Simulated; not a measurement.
# Ni4Dy4Sn4, PBE: a self-consistent calculation at fixed positions

Program: an electronic-structure code (development build), plane waves with its own PAW datasets. The cell matches entry 1525178 of the Crystallography Open Database, at 1.045 times its volume per atom.

## Input

Lengths are in Å, energies in eV and positions fractional. Keys for the starting density, mixing and convergence are left out.

```yaml
crystal:
  lattice:
    - [7.22615, 0.0, 0.0]
    - [0.0, 4.521798, 0.0]
    - [0.0, 0.0, 7.773109]
  atoms:
    - { symbol: Ni, position: [0.199, 0.25, 0.09] }
    - { symbol: Ni, position: [0.301, 0.75, 0.59] }
    - { symbol: Ni, position: [0.699, 0.25, 0.41] }
    - { symbol: Ni, position: [0.801, 0.75, 0.91] }
    - { symbol: Dy, position: [0.0, 0.25, 0.7] }
    - { symbol: Dy, position: [0.5, 0.75, 0.2] }
    - { symbol: Dy, position: [0.5, 0.25, 0.8] }
    - { symbol: Dy, position: [0.0, 0.75, 0.3] }
    - { symbol: Sn, position: [0.301, 0.25, 0.41] }
    - { symbol: Sn, position: [0.199, 0.75, 0.91] }
    - { symbol: Sn, position: [0.801, 0.25, 0.09] }
    - { symbol: Sn, position: [0.699, 0.75, 0.59] }
kpoints:
  mp_grid: { grid: [3, 4, 3], shift: [0.0, 0.0, 0.5] }
magnetization:
  spin_polarized: false
scf:
  occupations: { method: fermi_dirac }
  lower_state_search: "off"
hamiltonian:
  pseudopotentials: { kind: paw }
  xc: pbe
basis:
  ecutwfc: 420
```

## Result

- Free energy: -89870.2812 eV per cell, -7489.1901 eV per atom (its zero depends on the PAW datasets)
- Energy extrapolated to zero smearing: -89868.6820 eV per cell
- Valence electrons: 208
- k-points at the start of the run: 12
- Spin: not polarised

Electrons near each atom are the smooth valence density's integral over a sphere (radii in Å: Ni 1.38, Dy 1.40, Sn 1.40). The spheres may overlap, only waves up to 11 Å⁻¹ are summed, and the values aren't ionic charges.

| Atom | Electrons |
|---|---|
| Ni 1 | 17.53 |
| Ni 2 | 17.53 |
| Ni 3 | 17.53 |
| Ni 4 | 17.53 |
| Dy 5 | 17.90 |
| Dy 6 | 17.90 |
| Dy 7 | 17.90 |
| Dy 8 | 17.90 |
| Sn 9 | 12.45 |
| Sn 10 | 12.45 |
| Sn 11 | 12.45 |
| Sn 12 | 12.45 |

Long-wave Fourier components of the smooth valence density, as its integral over the cell times exp(-iG·r), in electrons:

| h k l | d, Å | Re | Im |
|---|---|---|---|
| 1 0 1 | 5.293 | 8.88 | 0.00 |
| 1 0 -1 | 5.293 | 8.88 | 0.00 |
| 0 1 1 | 3.909 | 2.62 | 0.00 |
| 0 1 -1 | 3.909 | -2.62 | 0.00 |
| 0 0 2 | 3.887 | -5.33 | 0.00 |
| 2 0 0 | 3.613 | -20.8 | 0.00 |
| 1 1 1 | 3.438 | -17.2 | 0.00 |
| 1 1 -1 | 3.438 | -17.2 | 0.00 |
| 1 -1 1 | 3.438 | 17.2 | 0.00 |
| 1 -1 -1 | 3.438 | 17.2 | 0.00 |
| 1 0 2 | 3.423 | -18.5 | 0.00 |
| 1 0 -2 | 3.423 | 18.5 | 0.00 |
| 2 0 1 | 3.276 | -6.89 | 0.00 |
| 2 0 -1 | 3.276 | 6.89 | 0.00 |

This state isn't known to be the ground state.
